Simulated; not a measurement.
# Pd2NdNi2, r2SCAN +U with spin-orbit coupling: a self-consistent calculation at fixed positions

Program: an electronic-structure code (development build), plane waves with its own PAW datasets. The cell is a known structure type with other elements put in, at an estimated volume. It was generated, and needn't be a real material.

## Input

Lengths are in Å, energies in eV and positions fractional. Keys for the starting density, mixing and convergence are left out.

```yaml
crystal:
  lattice:
    - [0.0, 4.002367, 0.0]
    - [4.002367, 0.0, 0.0]
    - [2.001184, 2.001184, -4.591244]
  atoms:
    - { symbol: Pd, position: [0.38, 0.38, 0.24] }
    - { symbol: Pd, position: [0.62, 0.62, 0.76] }
    - { symbol: Nd, position: [0.0, 0.0, 0.0] }
    - { symbol: Ni, position: [0.75, 0.25, 0.5] }
    - { symbol: Ni, position: [0.25, 0.75, 0.5] }
kpoints:
  mp_grid: { grid: [5, 5, 4], shift: [0.0, 0.0, 0.5] }
magnetization:
  noncollinear: true
  spin_orbit: true
scf:
  occupations: { method: fermi_dirac }
hamiltonian:
  pseudopotentials: { kind: paw_fr }
  xc: r2scan
  hubbard:
    projectors: all-electron-ortho-atomic
    sites: [{ species: Nd, l: f, u_eff: 3.88 }]
basis:
  ecutwfc: 500
```

## Result

- Free energy: -32968.8594 eV per cell, -6593.7719 eV per atom (its zero depends on the PAW datasets)
- Energy extrapolated to zero smearing: -32968.7437 eV per cell
- Valence electrons: 86
- k-points at the start of the run: 30
- Spin: spinor wavefunctions, with every site's spin moment under 0.01 μB

Electrons near each atom are the smooth valence density's integral over a sphere (radii in Å: Pd 1.40, Nd 1.40, Ni 1.38). The spheres may overlap, only waves up to 11 Å⁻¹ are summed, and the values aren't ionic charges.

| Atom | Electrons |
|---|---|
| Pd 1 | 18.01 |
| Pd 2 | 18.01 |
| Nd 3 | 11.66 |
| Ni 4 | 18.14 |
| Ni 5 | 18.14 |

Eigenvalues of the Hubbard occupation matrices (spin and orbital together):

- Nd 3 4f: 0.01 0.01 0.01 0.01 0.01 0.01 0.01 0.01 0.01 0.01 0.64 0.64 0.99 0.99

Long-wave Fourier components of the smooth valence density, as its integral over the cell times exp(-iG·r), in electrons:

| h k l | d, Å | Re | Im |
|---|---|---|---|
| 0 0 1 | 4.591 | -20.1 | 0.00 |
| 0 1 0 | 3.669 | -11.3 | 0.00 |
| 0 1 1 | 3.669 | -11.3 | 0.00 |
| 1 0 0 | 3.669 | -11.3 | 0.00 |
| 1 0 1 | 3.669 | -11.3 | 0.00 |
| 1 1 1 | 2.830 | 1.71 | 0.00 |
| 1 -1 0 | 2.830 | 1.74 | 0.00 |
| 0 1 2 | 2.431 | 16.9 | 0.00 |
| 0 1 -1 | 2.431 | 16.9 | 0.00 |
| 1 0 2 | 2.431 | 16.9 | 0.00 |
| 1 0 -1 | 2.431 | 16.9 | 0.00 |
| 1 1 0 | 2.409 | 30.0 | 0.00 |
| 1 1 2 | 2.409 | 30.0 | 0.00 |
| 1 -1 1 | 2.409 | 30.0 | 0.00 |

A later search on this cell and these settings reached a state 792 meV per atom lower, so the state above isn't the ground state. An open f shell has many self-consistent states, and a run often ends in a higher one.
